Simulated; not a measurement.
# Se4Sn4K4, PBE: a self-consistent calculation at fixed positions

Program: an electronic-structure code (development build), plane waves with its own PAW datasets. The cell is a known structure type with other elements put in, then strained and with its atoms displaced. It was generated, and needn't be a real material.

## Input

Lengths are in Å, energies in eV and positions fractional. Keys for the starting density, mixing and convergence are left out.

```yaml
crystal:
  lattice:
    - [8.272056, -0.063499, 0.015164]
    - [-0.037936, 4.907484, 0.003795]
    - [0.01627, 0.006816, 9.053212]
  atoms:
    - { symbol: Se, position: [0.228672, 0.247506, 0.398941] }
    - { symbol: Se, position: [0.276293, 0.735725, 0.889482] }
    - { symbol: Se, position: [0.724192, 0.247123, 0.099051] }
    - { symbol: Se, position: [0.777135, 0.754669, 0.605372] }
    - { symbol: Sn, position: [0.354375, 0.247887, 0.069738] }
    - { symbol: Sn, position: [0.145019, 0.761177, 0.575271] }
    - { symbol: Sn, position: [0.854077, 0.250528, 0.428344] }
    - { symbol: Sn, position: [0.652961, 0.759521, 0.915506] }
    - { symbol: K, position: [0.488748, 0.260675, 0.692002] }
    - { symbol: K, position: [0.011289, 0.733168, 0.186247] }
    - { symbol: K, position: [0.986205, 0.255658, 0.812871] }
    - { symbol: K, position: [0.518394, 0.749874, 0.308816] }
kpoints:
  mp_grid: { grid: [2, 4, 2], shift: [0.0, 0.0, 0.5] }
magnetization:
  spin_polarized: false
scf:
  occupations: { method: fermi_dirac }
  lower_state_search: "off"
hamiltonian:
  pseudopotentials: { kind: paw }
  xc: pbe
basis:
  ecutwfc: 420
```

## Result

- Free energy: -52128.8190 eV per cell, -4344.0683 eV per atom (its zero depends on the PAW datasets)
- Energy extrapolated to zero smearing: -52128.6747 eV per cell
- Valence electrons: 156
- k-points at the start of the run: 8
- Spin: not polarised

Electrons near each atom are the smooth valence density's integral over a sphere (radii in Å: Se 1.40, Sn 1.40, K 1.40). The spheres may overlap, only waves up to 11 Å⁻¹ are summed, and the values aren't ionic charges.

| Atom | Electrons |
|---|---|
| Se 1 | 14.88 |
| Se 2 | 14.90 |
| Se 3 | 14.89 |
| Se 4 | 14.91 |
| Sn 5 | 12.08 |
| Sn 6 | 12.09 |
| Sn 7 | 12.09 |
| Sn 8 | 12.09 |
| K 9 | 7.85 |
| K 10 | 7.85 |
| K 11 | 7.85 |
| K 12 | 7.84 |

Long-wave Fourier components of the smooth valence density, as its integral over the cell times exp(-iG·r), in electrons:

| h k l | d, Å | Re | Im |
|---|---|---|---|
| 0 0 1 | 9.053 | -0.02 | 2.56 |
| 1 0 0 | 8.271 | 0.18 | 0.80 |
| 1 0 1 | 6.117 | -21.8 | 0.56 |
| 1 0 -1 | 6.095 | -21.5 | 0.64 |
| 0 1 0 | 4.907 | -0.26 | -0.17 |
| 0 0 2 | 4.527 | 19.6 | 1.14 |
| 0 1 1 | 4.317 | -28.2 | -0.88 |
| 0 1 -1 | 4.311 | 25.6 | -0.56 |
| 1 -1 0 | 4.249 | 0.31 | 0.56 |
| 1 1 0 | 4.192 | -0.81 | 2.27 |
| 2 0 0 | 4.136 | -35.3 | 0.86 |
| 1 0 2 | 3.977 | 22.4 | -1.14 |
| 1 0 -2 | 3.965 | -20.0 | 1.24 |
| 1 -1 1 | 3.847 | -14.5 | 2.15 |

This state isn't known to be the ground state.
